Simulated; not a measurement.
# NbPd3, r2SCAN: a self-consistent calculation at fixed positions

Program: an electronic-structure code (development build), plane waves with its own PAW datasets. The cell is a slab in vacuum. It was generated, and needn't be a real material.

## Input

Lengths are in Å, energies in eV and positions fractional. Keys for the starting density, mixing and convergence are left out.

```yaml
crystal:
  lattice:
    - [4.935646, 0.0, 0.0]
    - [1.543196, 3.756867, 0.0]
    - [0.0, 0.0, 19.53475113]
  atoms:
    - { symbol: Nb, position: [0.109738, 0.987408, 0.46820875], spin: 1.0 }
    - { symbol: Pd, position: [0.749551, 0.585949, 0.52251983], spin: 1.0 }
    - { symbol: Pd, position: [0.545828, 0.22258, 0.435122], spin: 1.0 }
    - { symbol: Pd, position: [0.329089, 0.305955, 0.564878], spin: 1.0 }
kpoints:
  mp_grid: { grid: [4, 5, 1], shift: [0.0, 0.5, 0.0] }
magnetization:
  spin_polarized: true
scf:
  occupations: { method: fermi_dirac }
hamiltonian:
  pseudopotentials: { kind: paw }
  xc: r2scan
efield:
  axis: 3
  dipole_correction: true
basis:
  ecutwfc: 500
```

## Result

- Free energy: -25516.7060 eV per cell, -6379.1765 eV per atom (its zero depends on the PAW datasets)
- Energy extrapolated to zero smearing: -25516.6381 eV per cell
- Valence electrons: 67
- k-points at the start of the run: 11
- Spin: collinear
- Total spin moment of the cell: about 2.2 μB

Electrons near each atom are the smooth valence density's integral over a sphere (radii in Å: Nb 1.40, Pd 1.40). The spheres may overlap, only waves up to 11 Å⁻¹ are summed, and the values aren't ionic charges. The spin moments are the program's own, from other spheres that don't overlap.

| Atom | Electrons | Spin moment, μB |
|---|---|---|
| Nb 1 | 10.99 | 1.07 |
| Pd 2 | 17.22 | 0.00 |
| Pd 3 | 17.23 | 0.03 |
| Pd 4 | 17.12 | 0.15 |

Long-wave Fourier components of the smooth valence density, as its integral over the cell times exp(-iG·r), in electrons:

| h k l | d, Å | Re | Im |
|---|---|---|---|
| 0 0 1 | 19.535 | -62.8 | -0.02 |
| 0 0 2 | 9.767 | 51.2 | -0.14 |
| 0 0 3 | 6.512 | -35.1 | 0.55 |
| 0 0 4 | 4.884 | 18.0 | -1.16 |
| 1 0 0 | 4.566 | -13.9 | 0.07 |
| 1 0 1 | 4.446 | 15.8 | 0.67 |
| 1 0 -1 | 4.446 | 8.75 | -2.20 |
| 1 0 2 | 4.136 | -13.6 | 0.21 |
| 1 0 -2 | 4.136 | -1.84 | 5.05 |
| 0 0 5 | 3.907 | -2.93 | 1.86 |
| 0 1 0 | 3.757 | -5.73 | -18.4 |
| 1 0 3 | 3.738 | 7.78 | -2.52 |
| 1 0 -3 | 3.738 | -4.86 | -7.80 |
| 0 1 1 | 3.689 | 4.49 | 10.3 |

This state isn't known to be the ground state.
